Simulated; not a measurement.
# Nd4In2S10, r2SCAN: a self-consistent calculation at fixed positions

Program: an electronic-structure code (development build), plane waves with its own PAW datasets. The cell is a known structure type with other elements put in, then strained and with its atoms displaced. It was generated, and needn't be a real material.

## Input

Lengths are in Å, energies in eV and positions fractional. Keys for the starting density, mixing and convergence are left out.

```yaml
crystal:
  lattice:
    - [7.894275, 0.086432, 0.311856]
    - [0.124753, 11.303555, 0.191826]
    - [0.157579, 0.067155, 3.893454]
  atoms:
    - { symbol: Nd, position: [0.46321, 0.169115, 0.530169] }
    - { symbol: Nd, position: [0.582995, 0.86216, 0.503155] }
    - { symbol: Nd, position: [0.970766, 0.331713, 0.573534] }
    - { symbol: Nd, position: [0.036794, 0.680999, 0.540781] }
    - { symbol: In, position: [0.996506, 0.99008, 0.009976] }
    - { symbol: In, position: [0.530003, 0.487917, 0.973991] }
    - { symbol: S, position: [0.842839, 0.096124, 0.530429] }
    - { symbol: S, position: [0.173407, 0.903103, 0.52969] }
    - { symbol: S, position: [0.321313, 0.444592, 0.485612] }
    - { symbol: S, position: [0.664093, 0.567138, 0.498842] }
    - { symbol: S, position: [0.125914, 0.188259, 0.062416] }
    - { symbol: S, position: [0.849698, 0.796669, 0.936707] }
    - { symbol: S, position: [0.653482, 0.287003, 0.948627] }
    - { symbol: S, position: [0.345291, 0.705472, 0.972641] }
    - { symbol: S, position: [0.507327, 0.982307, 0.984757] }
    - { symbol: S, position: [0.981415, 0.484899, 0.989179] }
kpoints:
  mp_grid: { grid: [3, 2, 5], shift: [0.5, 0.0, 0.0] }
magnetization:
  spin_polarized: false
scf:
  occupations: { method: fermi_dirac }
  lower_state_search: standard
hamiltonian:
  pseudopotentials: { kind: paw }
  xc: r2scan
basis:
  ecutwfc: 500
```

## Result

- Free energy: -49673.6511 eV per cell, -3104.6032 eV per atom (its zero depends on the PAW datasets)
- Energy extrapolated to zero smearing: -49672.9887 eV per cell
- Valence electrons: 142
- k-points at the start of the run: 16
- Spin: not polarised

Electrons near each atom are the smooth valence density's integral over a sphere (radii in Å: Nd 1.40, In 1.40, S 1.32). The spheres may overlap, only waves up to 11 Å⁻¹ are summed, and the values aren't ionic charges.

| Atom | Electrons |
|---|---|
| Nd 1 | 11.43 |
| Nd 2 | 11.63 |
| Nd 3 | 11.59 |
| Nd 4 | 11.52 |
| In 5 | 11.54 |
| In 6 | 11.67 |
| S 7 | 5.37 |
| S 8 | 5.36 |
| S 9 | 5.29 |
| S 10 | 5.46 |
| S 11 | 5.40 |
| S 12 | 5.55 |
| S 13 | 5.46 |
| S 14 | 5.19 |
| S 15 | 5.64 |
| S 16 | 5.47 |

Long-wave Fourier components of the smooth valence density, as its integral over the cell times exp(-iG·r), in electrons:

| h k l | d, Å | Re | Im |
|---|---|---|---|
| 0 1 0 | 11.297 | 2.59 | -0.53 |
| 1 0 0 | 7.874 | 2.77 | 5.96 |
| 1 1 0 | 6.521 | 2.69 | 2.40 |
| 1 -1 0 | 6.400 | 2.22 | -1.44 |
| 0 2 0 | 5.648 | 5.23 | 5.87 |
| 1 2 0 | 4.634 | -11.5 | 2.16 |
| 1 -2 0 | 4.547 | -0.40 | 2.37 |
| 2 0 0 | 3.937 | 41.1 | -7.08 |
| 0 0 1 | 3.883 | -7.78 | 12.3 |
| 0 3 0 | 3.766 | -4.77 | 2.30 |
| 2 1 0 | 3.741 | 8.25 | -5.02 |
| 0 1 1 | 3.709 | -0.45 | -3.02 |
| 2 -1 0 | 3.695 | -5.59 | 4.29 |
| 0 1 -1 | 3.635 | -1.29 | 2.58 |

This state isn't known to be the ground state.
